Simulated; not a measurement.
# O8P2Cl2Sn3, a composed functional: a self-consistent calculation at fixed positions

Program: an electronic-structure code (development build), plane waves with its own PAW datasets. The cell is a crystal's, with a point defect. It was generated, and needn't be a real material.

## Input

Lengths are in Å, energies in eV and positions fractional. Keys for the starting density, mixing and convergence are left out.

```yaml
crystal:
  lattice:
    - [-12.965449, -0.093019, 0.000342]
    - [-0.00012, -0.002385, 4.555176]
    - [0.029776, 4.179178, 2.275406]
  atoms:
    - { symbol: O, position: [0.834253, 0.307257, 0.592893] }
    - { symbol: O, position: [0.159987, 0.901604, 0.389407] }
    - { symbol: O, position: [0.662116, 0.306337, 0.594413] }
    - { symbol: O, position: [0.348315, 0.908347, 0.397619] }
    - { symbol: O, position: [0.759912, 0.921547, 0.081535] }
    - { symbol: O, position: [0.250813, 0.019632, 0.92145] }
    - { symbol: P, position: [0.749202, 0.04216, 0.73705] }
    - { symbol: P, position: [0.255103, 0.777883, 0.255367] }
    - { symbol: Cl, position: [0.99965, 0.517162, 0.994326] }
    - { symbol: Cl, position: [0.500837, 0.518107, 0.98503] }
    - { symbol: O, position: [0.747216, 0.77648, 0.684165] }
    - { symbol: O, position: [0.248853, 0.394757, 0.361002] }
    - { symbol: Sn, position: [0.885647, 0.801983, 0.369485] }
    - { symbol: Sn, position: [0.115781, 0.198984, 0.627457] }
    - { symbol: Sn, position: [0.374856, 0.198597, 0.619374] }
kpoints:
  mp_grid: { grid: [2, 5, 4], shift: [0.0, 0.0, 0.5] }
magnetization:
  spin_polarized: false
scf:
  occupations: { method: cold, width: 0.0388 }
  lower_state_search: "off"
hamiltonian:
  pseudopotentials: { kind: paw }
  xc: { exchange: { pbe: 0.22, slater: 0.78 }, correlation: pbesol }
total_charge: 2
basis:
  ecutwfc: 420
```

## Result

- Free energy: -25588.4566 eV per cell, -1705.8971 eV per atom (its zero depends on the PAW datasets)
- Energy extrapolated to zero smearing: -25588.4555 eV per cell
- Valence electrons: 112
- k-points at the start of the run: 20
- Spin: not polarised

Electrons near each atom are the smooth valence density's integral over a sphere (radii in Å: O 0.95, P 1.39, Cl 1.28, Sn 1.40). The spheres may overlap, only waves up to 11 Å⁻¹ are summed, and the values aren't ionic charges.

| Atom | Electrons |
|---|---|
| O 1 | 5.79 |
| O 2 | 5.73 |
| O 3 | 5.55 |
| O 4 | 5.75 |
| O 5 | 5.88 |
| O 6 | 6.03 |
| P 7 | 11.19 |
| P 8 | 9.39 |
| Cl 9 | 5.97 |
| Cl 10 | 5.78 |
| O 11 | 5.98 |
| O 12 | 5.91 |
| Sn 13 | 12.07 |
| Sn 14 | 12.12 |
| Sn 15 | 12.25 |

Long-wave Fourier components of the smooth valence density, as its integral over the cell times exp(-iG·r), in electrons:

| h k l | d, Å | Re | Im |
|---|---|---|---|
| 1 0 0 | 12.964 | 10.3 | -9.06 |
| 2 0 0 | 6.482 | -24.6 | 12.5 |
| 3 0 0 | 4.322 | -4.81 | -8.66 |
| 0 0 1 | 4.180 | -24.9 | 7.24 |
| 0 1 0 | 4.002 | 14.2 | -6.52 |
| 0 1 1 | 3.998 | 16.9 | 12.7 |
| 1 0 -1 | 3.995 | 0.12 | 11.0 |
| 1 0 1 | 3.962 | -8.93 | 0.49 |
| 1 1 0 | 3.831 | -11.4 | 0.31 |
| 1 -1 -1 | 3.828 | -5.08 | 5.75 |
| 1 -1 0 | 3.816 | 16.0 | -12.4 |
| 1 1 1 | 3.813 | 13.9 | -5.52 |
| 2 0 -1 | 3.536 | 2.83 | -5.45 |
| 2 0 1 | 3.490 | 17.3 | -6.47 |

This state isn't known to be the ground state.
